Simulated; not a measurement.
# SmTl, a composed functional: a self-consistent calculation at fixed positions

Program: an electronic-structure code (development build), plane waves with its own PAW datasets. The cell is a known structure type with other elements put in, then strained and with its atoms displaced. It was generated, and needn't be a real material.

## Input

Lengths are in Å, energies in eV and positions fractional. Keys for the starting density, mixing and convergence are left out.

```yaml
crystal:
  lattice:
    - [0.035359, 3.099923, 3.131642]
    - [3.210332, -0.068456, 3.235457]
    - [3.154746, 3.148152, -0.01287]
  atoms:
    - { symbol: Sm, position: [0.991317, 0.000424, 0.999851] }
    - { symbol: Tl, position: [0.476286, 0.513231, 0.522286] }
kpoints:
  mp_grid: { grid: [5, 5, 5], shift: [0.0, 0.0, 0.0] }
magnetization:
  spin_polarized: false
scf:
  occupations: { method: gaussian, width: 0.0126 }
  lower_state_search: "off"
hamiltonian:
  pseudopotentials: { kind: paw }
  xc: { exchange: rpbe, correlation: vwn5 }
basis:
  ecutwfc: 420
```

## Result

- Free energy: -19878.3516 eV per cell, -9939.1758 eV per atom (its zero depends on the PAW datasets)
- Energy extrapolated to zero smearing: -19878.3513 eV per cell
- Valence electrons: 29
- k-points at the start of the run: 63
- Spin: not polarised

Electrons near each atom are the smooth valence density's integral over a sphere (radii in Å: Sm 1.40, Tl 1.40). The spheres may overlap, only waves up to 11 Å⁻¹ are summed, and the values aren't ionic charges.

| Atom | Electrons |
|---|---|
| Sm 1 | 13.72 |
| Tl 2 | 11.48 |

Long-wave Fourier components of the smooth valence density, as its integral over the cell times exp(-iG·r), in electrons:

| h k l | d, Å | Re | Im |
|---|---|---|---|
| 0 1 0 | 3.749 | 1.96 | 0.69 |
| 0 0 1 | 3.663 | 1.98 | 1.19 |
| 1 1 1 | 3.643 | 1.90 | 1.17 |
| 1 0 0 | 3.589 | 1.95 | -0.68 |
| 1 1 0 | 3.187 | 16.5 | 0.96 |
| 0 1 1 | 3.164 | 16.2 | -1.65 |
| 1 0 1 | 3.157 | 16.3 | 0.56 |
| 0 1 -1 | 2.285 | 11.1 | 0.24 |
| 1 2 1 | 2.278 | 11.0 | -0.42 |
| 1 -1 0 | 2.241 | 10.7 | 1.42 |
| 1 1 2 | 2.228 | 10.6 | -0.64 |
| 1 0 -1 | 2.214 | 10.5 | 1.62 |
| 2 1 1 | 2.203 | 10.5 | 0.99 |
| 1 2 0 | 1.955 | 1.43 | 0.32 |

A later search on this cell and these settings reached a state 57 meV per atom lower, so the state above isn't the ground state.
